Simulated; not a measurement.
# As4Cd4Sb, r2SCAN: a self-consistent calculation at fixed positions

Program: an electronic-structure code (development build), plane waves with its own PAW datasets. The cell is a crystal's, with a point defect. It was generated, and needn't be a real material.

## Input

Lengths are in Å, energies in eV and positions fractional. Keys for the starting density, mixing and convergence are left out.

```yaml
crystal:
  lattice:
    - [5.400528, 3.33864, 0.002681]
    - [-1.793373, 3.326856, 0.024782]
    - [3.575365, 0.049325, 7.869594]
  atoms:
    - { symbol: As, position: [0.011387, 0.00668, 0.002584] }
    - { symbol: As, position: [0.535683, 0.51173, 0.991822] }
    - { symbol: As, position: [0.275094, 0.742817, 0.514391] }
    - { symbol: As, position: [0.75594, 0.202009, 0.495617] }
    - { symbol: Cd, position: [0.217903, 0.184395, 0.250936] }
    - { symbol: Cd, position: [0.677658, 0.623297, 0.24541] }
    - { symbol: Cd, position: [0.503835, 0.863211, 0.718506] }
    - { symbol: Cd, position: [0.954888, 0.304501, 0.75568] }
    - { symbol: Sb, position: [0.657485, 0.016765, 0.047579] }
kpoints:
  mp_grid: { grid: [3, 5, 3], shift: [0.5, 0.5, 0.5] }
magnetization:
  spin_polarized: false
scf:
  occupations: { method: fermi_dirac }
  lower_state_search: "off"
hamiltonian:
  pseudopotentials: { kind: paw }
  xc: r2scan
basis:
  ecutwfc: 500
```

## Result

- Free energy: -59019.4411 eV per cell, -6557.7157 eV per atom (its zero depends on the PAW datasets)
- Energy extrapolated to zero smearing: -59019.3726 eV per cell
- Valence electrons: 155
- k-points at the start of the run: 23
- Spin: not polarised

Electrons near each atom are the smooth valence density's integral over a sphere (radii in Å: As 1.40, Cd 1.40, Sb 1.40). The spheres may overlap, only waves up to 11 Å⁻¹ are summed, and the values aren't ionic charges.

| Atom | Electrons |
|---|---|
| As 1 | 14.51 |
| As 2 | 15.07 |
| As 3 | 13.93 |
| As 4 | 13.93 |
| Cd 5 | 18.72 |
| Cd 6 | 19.02 |
| Cd 7 | 18.76 |
| Cd 8 | 18.76 |
| Sb 9 | 14.43 |

Long-wave Fourier components of the smooth valence density, as its integral over the cell times exp(-iG·r), in electrons:

| h k l | d, Å | Re | Im |
|---|---|---|---|
| 0 0 1 | 7.880 | 10.4 | -3.00 |
| 1 0 1 | 5.881 | -3.17 | 17.4 |
| 1 0 0 | 5.880 | -13.2 | 16.7 |
| 1 0 2 | 4.045 | 0.18 | 15.9 |
| 1 0 -1 | 4.044 | 1.63 | 6.60 |
| 0 0 2 | 3.940 | -5.57 | -12.3 |
| 0 1 0 | 3.679 | 13.1 | -6.32 |
| 0 1 -1 | 3.658 | 6.34 | -8.88 |
| 1 1 0 | 3.330 | 10.9 | -41.0 |
| 2 0 1 | 3.169 | 8.27 | 29.4 |
| 1 -1 1 | 3.160 | 9.54 | -44.4 |
| 0 1 1 | 3.083 | 1.97 | 1.78 |
| 1 1 1 | 3.080 | 3.31 | 11.1 |
| 1 1 -1 | 3.055 | -7.54 | -4.75 |

This state isn't known to be the ground state.
